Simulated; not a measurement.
# Pd2BrSi2, PBE with spin-orbit coupling: a self-consistent calculation at fixed positions

Program: an electronic-structure code (development build), plane waves with its own PAW datasets. The cell is a known structure type with other elements put in, at an estimated volume. It was generated, and needn't be a real material.

## Input

Lengths are in Å, energies in eV and positions fractional. Keys for the starting density, mixing and convergence are left out.

```yaml
crystal:
  lattice:
    - [0.0, 4.159685, 0.0]
    - [4.159685, 0.0, 0.0]
    - [2.079842, 2.079842, -4.983976]
  atoms:
    - { symbol: Pd, position: [0.75, 0.25, 0.5] }
    - { symbol: Pd, position: [0.25, 0.75, 0.5] }
    - { symbol: Br, position: [0.0, 0.0, 0.0] }
    - { symbol: Si, position: [0.39, 0.39, 0.22] }
    - { symbol: Si, position: [0.61, 0.61, 0.78] }
kpoints:
  mp_grid: { grid: [5, 5, 4], shift: [0.0, 0.0, 0.0] }
magnetization:
  noncollinear: true
  spin_orbit: true
scf:
  occupations: { method: fermi_dirac, width: 0.02 }
hamiltonian:
  pseudopotentials: { kind: paw_fr }
  xc: pbe
basis:
  ecutwfc: 420
```

## Result

- Free energy: -18005.2745 eV per cell, -3601.0549 eV per atom (its zero depends on the PAW datasets)
- Energy extrapolated to zero smearing: -18005.2728 eV per cell
- Valence electrons: 51
- k-points at the start of the run: 33
- Spin: spinor wavefunctions, with every site's spin moment under 0.01 μB

Electrons near each atom are the smooth valence density's integral over a sphere (radii in Å: Pd 1.40, Br 1.40, Si 1.40). The spheres may overlap, only waves up to 11 Å⁻¹ are summed, and the values aren't ionic charges.

| Atom | Electrons |
|---|---|
| Pd 1 | 17.38 |
| Pd 2 | 17.38 |
| Br 3 | 5.99 |
| Si 4 | 3.52 |
| Si 5 | 3.52 |

Long-wave Fourier components of the smooth valence density, as its integral over the cell times exp(-iG·r), in electrons:

| h k l | d, Å | Re | Im |
|---|---|---|---|
| 0 0 1 | 4.984 | -24.4 | 0.00 |
| 0 1 0 | 3.839 | 1.29 | 0.00 |
| 0 1 1 | 3.839 | 1.29 | 0.00 |
| 1 0 0 | 3.839 | 1.29 | 0.00 |
| 1 0 1 | 3.839 | 1.29 | 0.00 |
| 1 1 1 | 2.941 | -18.1 | 0.00 |
| 1 -1 0 | 2.941 | -18.2 | 0.00 |
| 0 1 2 | 2.596 | 2.64 | 0.00 |
| 0 1 -1 | 2.596 | 2.63 | 0.00 |
| 1 0 2 | 2.596 | 2.64 | 0.00 |
| 1 0 -1 | 2.596 | 2.63 | 0.00 |
| 1 1 0 | 2.533 | 22.1 | 0.00 |
| 1 1 2 | 2.533 | 22.1 | 0.00 |
| 1 -1 1 | 2.533 | 22.1 | 0.00 |

This state isn't known to be the ground state.
